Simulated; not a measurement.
# PLiS4Zn, a composed functional: a self-consistent calculation at fixed positions

Program: an electronic-structure code (development build), plane waves with its own PAW datasets. The cell is strained, with displaced atoms. It was generated, and needn't be a real material.

## Input

Lengths are in Å, energies in eV and positions fractional. Keys for the starting density, mixing and convergence are left out.

```yaml
crystal:
  lattice:
    - [-0.065161, 5.587302, 0.029448]
    - [5.854091, -0.065161, -0.079944]
    - [2.956561, 2.738197, -4.307973]
  atoms:
    - { symbol: P, position: [0.766752, 0.265012, 0.492577] }
    - { symbol: Li, position: [0.551546, 0.523467, 0.96923] }
    - { symbol: S, position: [0.440909, 0.927599, 0.691821] }
    - { symbol: S, position: [0.113316, 0.174298, 0.227756] }
    - { symbol: S, position: [0.831, 0.3676, 0.704355] }
    - { symbol: S, position: [0.66887, 0.592596, 0.268291] }
    - { symbol: Zn, position: [0.986227, 0.954355, 0.049268] }
kpoints:
  mp_grid: { grid: [2, 2, 3], shift: [0, 0, 0] }
magnetization:
  spin_polarized: false
scf:
  occupations: { method: fermi_dirac }
hamiltonian:
  pseudopotentials: { kind: paw }
  xc:
    exchange: pbe
    correlation: pbe
    exx: { coeff: 0.39, omega: 0.217 }
basis:
  ecutwfc: 420
```

## Result

The hybrid ran on the mesh above. Its free energy and density were then corrected to a 4×4×4 mesh, by adding the change that a PBE run showed between the two meshes.

- Free energy: -7895.1881 eV per cell, -1127.8840 eV per atom (its zero depends on the PAW datasets)
- Valence electrons: 44
- k-points at the start of the run: 8
- Spin: not polarised

Electrons near each atom are the smooth valence density's integral over a sphere (radii in Å: P 1.39, Li 1.40, S 1.32, Zn 1.40). The spheres may overlap, only waves up to 11 Å⁻¹ are summed, and the values aren't ionic charges.

| Atom | Electrons |
|---|---|
| P 1 | 6.11 |
| Li 2 | 3.09 |
| S 3 | 5.51 |
| S 4 | 5.46 |
| S 5 | 5.84 |
| S 6 | 5.80 |
| Zn 7 | 11.45 |

Long-wave Fourier components of the smooth valence density, as the integral over the cell of the density times exp(-iG·r), in electrons:

| h k l | d, Å | Re | Im |
|---|---|---|---|
| 0 1 1 | 4.895 | 7.94 | 4.79 |
| 0 1 0 | 4.769 | 6.43 | -2.69 |
| 1 0 0 | 4.700 | 7.36 | 7.78 |
| 1 0 1 | 4.657 | 7.66 | -9.21 |
| 0 0 1 | 4.281 | 6.08 | -3.04 |
| 1 -1 0 | 4.087 | 8.31 | -3.15 |
| 1 1 1 | 3.996 | 8.12 | 2.30 |
| 1 -1 -1 | 2.997 | 13.4 | 10.3 |
| 1 1 2 | 2.938 | 10.1 | 6.68 |
| 0 2 1 | 2.926 | 1.82 | 1.93 |
| 1 -1 1 | 2.917 | 12.4 | -12.8 |
| 1 1 0 | 2.904 | 9.13 | -7.24 |
| 2 0 1 | 2.793 | 3.50 | -1.98 |
| 0 1 2 | 2.594 | 5.16 | -3.72 |

This state isn't known to be the ground state.
